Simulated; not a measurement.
# BiEr2O2, r2SCAN: a self-consistent calculation at fixed positions

Program: an electronic-structure code (development build), plane waves with its own PAW datasets. The cell is a known structure type with other elements put in, at an estimated volume. It was generated, and needn't be a real material.

## Input

Lengths are in Å, energies in eV and positions fractional. Keys for the starting density, mixing and convergence are left out.

```yaml
crystal:
  lattice:
    - [1.996921, 3.458767, 0.0]
    - [-1.996921, 3.458767, 0.0]
    - [0.0, 0.0, 7.024569]
  atoms:
    - { symbol: Bi, position: [0.0, 0.0, 0.0] }
    - { symbol: Er, position: [0.3333, 0.3334, 0.28799] }
    - { symbol: Er, position: [0.6667, 0.6666, 0.71201] }
    - { symbol: O, position: [0.3333, 0.3334, 0.6253] }
    - { symbol: O, position: [0.6667, 0.6666, 0.3747] }
kpoints:
  mp_grid: { grid: [5, 5, 3], shift: [0.0, 0.0, 0.0] }
magnetization:
  spin_polarized: false
scf:
  occupations: { method: gaussian, width: 0.0802 }
  lower_state_search: standard
hamiltonian:
  pseudopotentials: { kind: paw }
  xc: r2scan
basis:
  ecutwfc: 500
```

## Result

- Free energy: -37747.5169 eV per cell, -7549.5034 eV per atom (its zero depends on the PAW datasets)
- Energy extrapolated to zero smearing: -37747.4552 eV per cell
- Valence electrons: 71
- k-points at the start of the run: 24
- Spin: not polarised

Electrons near each atom are the smooth valence density's integral over a sphere (radii in Å: Bi 1.40, Er 1.40, O 0.95). The spheres may overlap, only waves up to 11 Å⁻¹ are summed, and the values aren't ionic charges.

| Atom | Electrons |
|---|---|
| Bi 1 | 13.07 |
| Er 2 | 19.95 |
| Er 3 | 19.95 |
| O 4 | 5.64 |
| O 5 | 5.64 |

Long-wave Fourier components of the smooth valence density, as the integral over the cell of the density times exp(-iG·r), in electrons:

| h k l | d, Å | Re | Im |
|---|---|---|---|
| 0 0 1 | 7.025 | -4.43 | 0.00 |
| 0 0 2 | 3.512 | -19.1 | 0.00 |
| 0 1 0 | 3.459 | -11.6 | 0.00 |
| 1 0 0 | 3.459 | -11.6 | 0.00 |
| 1 1 0 | 3.459 | -11.6 | 0.00 |
| 0 1 1 | 3.103 | -4.18 | 0.00 |
| 0 1 -1 | 3.103 | 34.2 | 0.00 |
| 1 0 1 | 3.103 | -4.18 | 0.00 |
| 1 0 -1 | 3.103 | 34.2 | 0.00 |
| 1 1 1 | 3.103 | 34.2 | 0.00 |
| 1 1 -1 | 3.103 | -4.18 | 0.00 |
| 0 1 2 | 2.464 | 20.5 | 0.00 |
| 0 1 -2 | 2.464 | 14.1 | 0.00 |
| 1 0 2 | 2.464 | 20.5 | 0.00 |

This state isn't known to be the ground state. Spin polarisation was switched off, and a magnetic state may lie much lower.
